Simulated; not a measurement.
# Sb6Si2O7, PBE: a self-consistent calculation at fixed positions

Program: an electronic-structure code (development build), plane waves with its own PAW datasets. The cell is a known structure type with other elements put in, then strained and with its atoms displaced. It was generated, and needn't be a real material.

## Input

Lengths are in Å, energies in eV and positions fractional. Keys for the starting density, mixing and convergence are left out.

```yaml
crystal:
  lattice:
    - [5.888138, 3.850296, 0.018793]
    - [5.924983, -3.906706, 0.018966]
    - [2.211161, -0.010519, -5.60634]
  atoms:
    - { symbol: Sb, position: [0.113285, 0.116958, 0.95543] }
    - { symbol: Sb, position: [0.893666, 0.892667, 0.042172] }
    - { symbol: Sb, position: [0.359932, 0.875577, 0.417011] }
    - { symbol: Sb, position: [0.129239, 0.6452, 0.569928] }
    - { symbol: Sb, position: [0.648794, 0.128657, 0.579281] }
    - { symbol: Sb, position: [0.86993, 0.35479, 0.432773] }
    - { symbol: Si, position: [0.646761, 0.650394, 0.895549] }
    - { symbol: Si, position: [0.350814, 0.355843, 0.106006] }
    - { symbol: O, position: [0.298508, 0.302423, 0.883043] }
    - { symbol: O, position: [0.697242, 0.698866, 0.109876] }
    - { symbol: O, position: [0.479608, 0.140339, 0.267457] }
    - { symbol: O, position: [0.862379, 0.518864, 0.724446] }
    - { symbol: O, position: [0.523429, 0.855403, 0.729959] }
    - { symbol: O, position: [0.142319, 0.474496, 0.281989] }
    - { symbol: O, position: [0.502829, 0.501161, 0.993978] }
kpoints:
  mp_grid: { grid: [3, 3, 3], shift: [0.5, 0.5, 0.5] }
magnetization:
  spin_polarized: false
scf:
  occupations: { method: fermi_dirac }
  lower_state_search: "off"
hamiltonian:
  pseudopotentials: { kind: paw }
  xc: pbe
basis:
  ecutwfc: 420
```

## Result

- Free energy: -44145.5104 eV per cell, -2943.0340 eV per atom (its zero depends on the PAW datasets)
- Energy extrapolated to zero smearing: -44145.4239 eV per cell
- Valence electrons: 140
- k-points at the start of the run: 14
- Spin: not polarised

Electrons near each atom are the smooth valence density's integral over a sphere (radii in Å: Sb 1.40, Si 1.40, O 0.95). The spheres may overlap, only waves up to 11 Å⁻¹ are summed, and the values aren't ionic charges.

| Atom | Electrons |
|---|---|
| Sb 1 | 13.17 |
| Sb 2 | 13.09 |
| Sb 3 | 13.03 |
| Sb 4 | 13.03 |
| Sb 5 | 13.06 |
| Sb 6 | 13.08 |
| Si 7 | 7.51 |
| Si 8 | 7.07 |
| O 9 | 5.78 |
| O 10 | 5.81 |
| O 11 | 5.80 |
| O 12 | 5.78 |
| O 13 | 5.82 |
| O 14 | 5.81 |
| O 15 | 5.97 |

Long-wave Fourier components of the smooth valence density, as its integral over the cell times exp(-iG·r), in electrons:

| h k l | d, Å | Re | Im |
|---|---|---|---|
| 0 1 0 | 6.366 | 5.33 | -0.84 |
| 1 0 0 | 6.313 | 5.30 | 0.12 |
| 0 0 1 | 5.613 | -5.62 | 0.53 |
| 1 1 0 | 5.501 | -9.04 | -0.65 |
| 1 1 1 | 4.926 | -3.96 | -0.31 |
| 0 1 1 | 4.734 | 6.03 | -0.64 |
| 1 0 1 | 4.712 | 2.35 | 0.02 |
| 1 -1 0 | 3.878 | -12.6 | 0.93 |
| 0 1 -1 | 3.829 | 6.87 | 0.86 |
| 1 0 -1 | 3.818 | 7.34 | -0.92 |
| 1 2 1 | 3.396 | -3.00 | 1.23 |
| 2 1 1 | 3.372 | -2.52 | -0.89 |
| 1 1 -1 | 3.364 | 0.23 | -0.62 |
| 1 2 0 | 3.327 | 3.02 | 0.24 |

This state isn't known to be the ground state.
